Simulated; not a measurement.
# MnBr2O2H4, PBE +U: a self-consistent calculation at fixed positions

Program: an electronic-structure code (development build), plane waves with its own PAW datasets. The cell is a known structure type with other elements put in, at an estimated volume. It was generated, and needn't be a real material.

## Input

Lengths are in Å, energies in eV and positions fractional. Keys for the starting density, mixing and convergence are left out.

```yaml
crystal:
  lattice:
    - [3.876138, 4.603862, 0.0]
    - [3.876138, -4.603862, 0.0]
    - [0.582169, 0.0, -3.817878]
  atoms:
    - { symbol: Mn, position: [0.0, 0.0, 0.0] }
    - { symbol: Br, position: [0.24089, 0.24089, 0.4415] }
    - { symbol: Br, position: [0.75911, 0.75911, 0.5585] }
    - { symbol: O, position: [0.24432, 0.75568, 0.0] }
    - { symbol: O, position: [0.75568, 0.24432, 0.0] }
    - { symbol: H, position: [0.408189, 0.786764, 0.889308] }
    - { symbol: H, position: [0.213236, 0.591811, 0.110692] }
    - { symbol: H, position: [0.591811, 0.213236, 0.110692] }
    - { symbol: H, position: [0.786764, 0.408189, 0.889308] }
kpoints:
  mp_grid: { grid: [3, 3, 5], shift: [0.0, 0.0, 0.5] }
magnetization:
  spin_polarized: true
scf:
  occupations: { method: gaussian, width: 0.0244 }
hamiltonian:
  pseudopotentials: { kind: paw }
  xc: pbe
  hubbard:
    projectors: all-electron-ortho-atomic
    sites: [{ species: Mn, l: d, u: 3.45, j: 0.48 }]
    double_counting: amf
basis:
  ecutwfc: 420
```

## Result

- Free energy: -10668.4298 eV per cell, -1185.3811 eV per atom (its zero depends on the PAW datasets)
- Energy extrapolated to zero smearing: -10668.4298 eV per cell
- Valence electrons: 45
- k-points at the start of the run: 23 (the crystal's symmetry wasn't imposed)
- Spin: collinear
- Total spin moment of the cell: about 1.0 μB

Electrons near each atom are the smooth valence density's integral over a sphere (radii in Å: Mn 1.40, Br 1.40, O 0.95, H 0.66). The spheres may overlap, only waves up to 11 Å⁻¹ are summed, and the values aren't ionic charges. The spin moments are the program's own, from other spheres that don't overlap.

| Atom | Electrons | Spin moment, μB |
|---|---|---|
| Mn 1 | 13.84 | 0.84 |
| Br 2 | 6.12 | 0.01 |
| Br 3 | 6.12 | 0.01 |
| O 4 | 5.92 | 0.00 |
| O 5 | 5.92 | 0.00 |
| H 6 | 0.93 | 0.00 |
| H 7 | 0.93 | 0.00 |
| H 8 | 0.93 | 0.00 |
| H 9 | 0.93 | 0.00 |

Eigenvalues of the Hubbard occupation matrices (spin up; spin down):

- Mn 1 3d: 0.07 0.08 0.99 1.00 1.00; 0.03 0.07 0.11 0.99 0.99

Long-wave Fourier components of the smooth valence density, as its integral over the cell times exp(-iG·r), in electrons:

| h k l | d, Å | Re | Im |
|---|---|---|---|
| 0 1 0 | 5.890 | 13.3 | 0.00 |
| 1 0 0 | 5.890 | 13.3 | 0.00 |
| 1 -1 0 | 4.604 | 9.30 | 0.00 |
| 1 1 0 | 3.832 | 14.5 | 0.00 |
| 0 0 1 | 3.818 | 15.8 | 0.00 |
| 0 1 1 | 3.388 | 7.58 | 0.00 |
| 1 0 1 | 3.388 | 7.57 | 0.00 |
| 0 1 -1 | 3.047 | 12.3 | 0.00 |
| 1 0 -1 | 3.047 | 12.3 | 0.00 |
| 0 2 0 | 2.945 | -4.81 | 0.00 |
| 2 0 0 | 2.945 | -4.80 | 0.00 |
| 1 -1 1 | 2.939 | -4.88 | 0.00 |
| 1 -1 -1 | 2.939 | -4.86 | 0.00 |
| 1 1 1 | 2.935 | 25.4 | 0.00 |

This state isn't known to be the ground state.
